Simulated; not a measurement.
# PbCl6, PBE: a self-consistent calculation at fixed positions

Program: an electronic-structure code (development build), plane waves with its own PAW datasets. The system is an isolated atom, molecule or cluster in a periodic box.

## Input

Lengths are in Å, energies in eV and positions fractional. Keys for the starting density, mixing and convergence are left out.

```yaml
crystal:
  lattice:
    - [11.856179, 0.0, 0.0]
    - [0.0, 12.617618, 0.0]
    - [0.0, 0.0, 12.706021]
  atoms:
    - { symbol: Pb, position: [0.500706052, 0.500768236, 0.505146681] }
    - { symbol: Cl, position: [0.365658424, 0.392814609, 0.597481128] }
    - { symbol: Cl, position: [0.608447369, 0.343591941, 0.464372681] }
    - { symbol: Cl, position: [0.634341576, 0.60753153, 0.411486629] }
    - { symbol: Cl, position: [0.391431311, 0.656408059, 0.543991745] }
    - { symbol: Cl, position: [0.607520966, 0.521154065, 0.658798637] }
    - { symbol: Cl, position: [0.392481796, 0.48213499, 0.341201363] }
kpoints:
  mp_grid: { grid: [1, 1, 1], shift: [0.0, 0.0, 0.0] }
magnetization:
  spin_polarized: false
scf:
  occupations: { method: gaussian, width: 0.0286 }
  lower_state_search: "off"
hamiltonian:
  pseudopotentials: { kind: paw }
  xc: pbe
basis:
  ecutwfc: 420
```

## Result

- Free energy: -18383.2682 eV per cell, -2626.1812 eV per atom (its zero depends on the PAW datasets)
- Energy extrapolated to zero smearing: -18383.2462 eV per cell
- Valence electrons: 56
- k-points at the start of the run: 1
- Spin: not polarised

Electrons near each atom are the smooth valence density's integral over a sphere (radii in Å: Pb 1.40, Cl 1.28). The spheres may overlap, only waves up to 11 Å⁻¹ are summed, and the values aren't ionic charges.

| Atom | Electrons |
|---|---|
| Pb 1 | 12.30 |
| Cl 2 | 6.11 |
| Cl 3 | 6.10 |
| Cl 4 | 6.11 |
| Cl 5 | 6.11 |
| Cl 6 | 6.15 |
| Cl 7 | 6.08 |

Long-wave Fourier components of the smooth valence density, as its integral over the cell times exp(-iG·r), in electrons:

| h k l | d, Å | Re | Im |
|---|---|---|---|
| 0 0 1 | 12.706 | -44.8 | 1.08 |
| 0 1 0 | 12.618 | -44.6 | 0.21 |
| 1 0 0 | 11.856 | -42.9 | 0.05 |
| 0 1 1 | 8.953 | 35.5 | -1.01 |
| 0 1 -1 | 8.953 | 34.5 | 0.62 |
| 1 0 1 | 8.668 | 35.4 | -1.11 |
| 1 0 -1 | 8.668 | 34.3 | 0.61 |
| 1 1 0 | 8.640 | 34.5 | -0.20 |
| 1 -1 0 | 8.640 | 35.0 | 0.14 |
| 1 1 1 | 7.145 | -27.2 | 0.96 |
| 1 1 -1 | 7.145 | -30.2 | -0.31 |
| 1 -1 1 | 7.145 | -25.5 | 0.74 |
| 1 -1 -1 | 7.145 | -28.0 | -0.66 |
| 0 0 2 | 6.353 | 21.8 | -1.57 |

This state isn't known to be the ground state.
